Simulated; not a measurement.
# Be2Si, r2SCAN: a self-consistent calculation at fixed positions

Program: an electronic-structure code (development build), plane waves with its own PAW datasets. The cell is a known structure type with other elements put in, then strained and with its atoms displaced. It was generated, and needn't be a real material.

## Input

Lengths are in Å, energies in eV and positions fractional. Keys for the starting density, mixing and convergence are left out.

```yaml
crystal:
  lattice:
    - [-0.002385, 2.683015, 2.681855]
    - [2.683285, 0.001395, 2.678074]
    - [2.688233, 2.684183, -0.003553]
  atoms:
    - { symbol: Be, position: [0.251288, 0.271706, 0.249778] }
    - { symbol: Be, position: [0.758979, 0.769537, 0.705321] }
    - { symbol: Si, position: [0.977969, 0.025196, 0.990785] }
kpoints:
  mp_grid: { grid: [6, 6, 6], shift: [0.0, 0.5, 0.5] }
magnetization:
  spin_polarized: false
scf:
  occupations: { method: fermi_dirac }
  lower_state_search: "off"
hamiltonian:
  pseudopotentials: { kind: paw }
  xc: r2scan
basis:
  ecutwfc: 500
```

## Result

- Free energy: -824.9231 eV per cell, -274.9744 eV per atom (its zero depends on the PAW datasets)
- Energy extrapolated to zero smearing: -824.9178 eV per cell
- Valence electrons: 8
- k-points at the start of the run: 108
- Spin: not polarised

Electrons near each atom are the smooth valence density's integral over a sphere (radii in Å: Be 1.31, Si 1.40). The spheres may overlap, only waves up to 11 Å⁻¹ are summed, and the values aren't ionic charges.

| Atom | Electrons |
|---|---|
| Be 1 | 1.93 |
| Be 2 | 1.94 |
| Si 3 | 3.70 |

Long-wave Fourier components of the smooth valence density, as its integral over the cell times exp(-iG·r), in electrons:

| h k l | d, Å | Re | Im |
|---|---|---|---|
| 0 0 1 | 3.103 | 1.04 | 0.03 |
| 1 0 0 | 3.101 | 1.24 | 0.19 |
| 1 1 1 | 3.097 | 1.38 | 0.05 |
| 0 1 0 | 3.095 | 1.19 | -0.19 |
| 0 1 1 | 2.687 | 0.04 | -0.11 |
| 1 0 1 | 2.683 | 0.02 | 0.09 |
| 1 1 0 | 2.682 | 0.04 | 0.14 |
| 1 0 -1 | 1.901 | -0.15 | -0.01 |
| 1 1 2 | 1.899 | -0.13 | -0.02 |
| 1 -1 0 | 1.898 | -0.11 | -0.04 |
| 2 1 1 | 1.897 | -0.08 | -0.02 |
| 0 1 -1 | 1.897 | -0.15 | 0.04 |
| 1 2 1 | 1.895 | -0.09 | 0.01 |
| 0 1 2 | 1.621 | -0.28 | 0.00 |

This state isn't known to be the ground state.
